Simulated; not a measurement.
# Mo6Tl2Sb6, r2SCAN: a self-consistent calculation at fixed positions

Program: an electronic-structure code (development build), plane waves with its own PAW datasets. The cell is a known structure type with other elements put in, at an estimated volume. It was generated, and needn't be a real material.

## Input

Lengths are in Å, energies in eV and positions fractional. Keys for the starting density, mixing and convergence are left out.

```yaml
crystal:
  lattice:
    - [9.177418, 0.0, 0.0]
    - [-4.588709, 7.947879, 0.0]
    - [0.0, 0.0, 4.461191]
  atoms:
    - { symbol: Mo, position: [0.176, 0.138, 0.25] }
    - { symbol: Mo, position: [0.038, 0.176, 0.75] }
    - { symbol: Mo, position: [0.862, 0.038, 0.25] }
    - { symbol: Mo, position: [0.824, 0.862, 0.75] }
    - { symbol: Mo, position: [0.962, 0.824, 0.25] }
    - { symbol: Mo, position: [0.138, 0.962, 0.75] }
    - { symbol: Tl, position: [0.6667, 0.3333, 0.25] }
    - { symbol: Tl, position: [0.3334, 0.6667, 0.75] }
    - { symbol: Sb, position: [0.068, 0.369, 0.25] }
    - { symbol: Sb, position: [0.699, 0.068, 0.75] }
    - { symbol: Sb, position: [0.631, 0.699, 0.25] }
    - { symbol: Sb, position: [0.932, 0.631, 0.75] }
    - { symbol: Sb, position: [0.301, 0.932, 0.25] }
    - { symbol: Sb, position: [0.369, 0.301, 0.75] }
kpoints:
  mp_grid: { grid: [3, 3, 4], shift: [0.0, 0.0, 0.0] }
magnetization:
  spin_polarized: false
scf:
  occupations: { method: fermi_dirac }
  lower_state_search: "off"
hamiltonian:
  pseudopotentials: { kind: paw }
  xc: r2scan
basis:
  ecutwfc: 500
```

## Result

- Free energy: -91714.1213 eV per cell, -6551.0087 eV per atom (its zero depends on the PAW datasets)
- Energy extrapolated to zero smearing: -91713.8981 eV per cell
- Valence electrons: 200
- k-points at the start of the run: 15
- Spin: not polarised

Electrons near each atom are the smooth valence density's integral over a sphere (radii in Å: Mo 1.40, Tl 1.40, Sb 1.40). The spheres may overlap, only waves up to 11 Å⁻¹ are summed, and the values aren't ionic charges.

| Atom | Electrons |
|---|---|
| Mo 1 | 13.20 |
| Mo 2 | 13.20 |
| Mo 3 | 13.20 |
| Mo 4 | 13.20 |
| Mo 5 | 13.20 |
| Mo 6 | 13.20 |
| Tl 7 | 11.19 |
| Tl 8 | 11.19 |
| Sb 9 | 13.29 |
| Sb 10 | 13.29 |
| Sb 11 | 13.29 |
| Sb 12 | 13.29 |
| Sb 13 | 13.29 |
| Sb 14 | 13.29 |

Long-wave Fourier components of the smooth valence density, as its integral over the cell times exp(-iG·r), in electrons:

| h k l | d, Å | Re | Im |
|---|---|---|---|
| 0 1 0 | 7.948 | 38.7 | 0.00 |
| 1 0 0 | 7.948 | 38.7 | 0.00 |
| 1 -1 0 | 7.948 | 38.7 | 0.00 |
| 1 1 0 | 4.589 | 2.92 | -0.01 |
| 1 -2 0 | 4.589 | 2.92 | -0.01 |
| 2 -1 0 | 4.589 | 2.92 | -0.01 |
| 0 2 0 | 3.974 | -10.8 | 0.00 |
| 2 0 0 | 3.974 | -10.8 | 0.01 |
| 2 -2 0 | 3.974 | -10.8 | 0.01 |
| 0 1 1 | 3.890 | -3.56 | 0.00 |
| 0 1 -1 | 3.890 | 3.56 | 0.00 |
| 1 0 1 | 3.890 | 3.56 | 0.00 |
| 1 0 -1 | 3.890 | -3.56 | 0.00 |
| 1 -1 1 | 3.890 | -3.56 | 0.00 |

This state isn't known to be the ground state.
